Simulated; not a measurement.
# As2Cd2Ca, PBE: a self-consistent calculation at fixed positions

Program: an electronic-structure code (development build), plane waves with its own PAW datasets. The cell is strained, with displaced atoms. It was generated, and needn't be a real material.

## Input

Lengths are in Å, energies in eV and positions fractional. Keys for the starting density, mixing and convergence are left out.

```yaml
crystal:
  lattice:
    - [4.301552, -0.016047, 0.02271]
    - [-2.164673, 3.773776, -0.009687]
    - [0.037155, 0.00315, 7.148609]
  atoms:
    - { symbol: As, position: [0.351327, 0.680423, 0.244445] }
    - { symbol: As, position: [0.66559, 0.342602, 0.76362] }
    - { symbol: Cd, position: [0.325731, 0.630259, 0.631652] }
    - { symbol: Cd, position: [0.65679, 0.321902, 0.336002] }
    - { symbol: Ca, position: [0.024265, 0.957999, 0.018626] }
kpoints:
  mp_grid: { grid: [5, 5, 3], shift: [0.5, 0.5, 0.0] }
magnetization:
  spin_polarized: false
scf:
  occupations: { method: fermi_dirac }
  lower_state_search: "off"
hamiltonian:
  pseudopotentials: { kind: paw }
  xc: pbe
basis:
  ecutwfc: 420
```

## Result

- Free energy: -28040.5231 eV per cell, -5608.1046 eV per atom (its zero depends on the PAW datasets)
- Energy extrapolated to zero smearing: -28040.5226 eV per cell
- Valence electrons: 80
- k-points at the start of the run: 38
- Spin: not polarised

Electrons near each atom are the smooth valence density's integral over a sphere (radii in Å: As 1.40, Cd 1.40, Ca 1.40). The spheres may overlap, only waves up to 11 Å⁻¹ are summed, and the values aren't ionic charges.

| Atom | Electrons |
|---|---|
| As 1 | 14.30 |
| As 2 | 14.16 |
| Cd 3 | 18.81 |
| Cd 4 | 18.87 |
| Ca 5 | 8.47 |

Long-wave Fourier components of the smooth valence density, as its integral over the cell times exp(-iG·r), in electrons:

| h k l | d, Å | Re | Im |
|---|---|---|---|
| 0 0 1 | 7.148 | -11.6 | -3.22 |
| 0 1 0 | 3.766 | -22.0 | -0.01 |
| 1 -1 0 | 3.747 | -17.5 | -1.66 |
| 1 0 0 | 3.723 | -21.5 | -1.17 |
| 0 0 2 | 3.574 | -24.3 | -2.10 |
| 0 1 1 | 3.333 | 15.2 | -3.16 |
| 1 -1 1 | 3.331 | 10.2 | -3.30 |
| 0 1 -1 | 3.330 | 14.8 | 4.58 |
| 1 0 1 | 3.315 | 15.3 | 4.29 |
| 1 -1 -1 | 3.307 | 13.6 | -8.18 |
| 1 0 -1 | 3.289 | 12.1 | -0.18 |
| 1 -1 2 | 2.598 | 37.9 | -0.73 |
| 0 1 2 | 2.594 | 37.0 | 6.74 |
| 0 1 -2 | 2.591 | -4.00 | 3.00 |

This state isn't known to be the ground state.
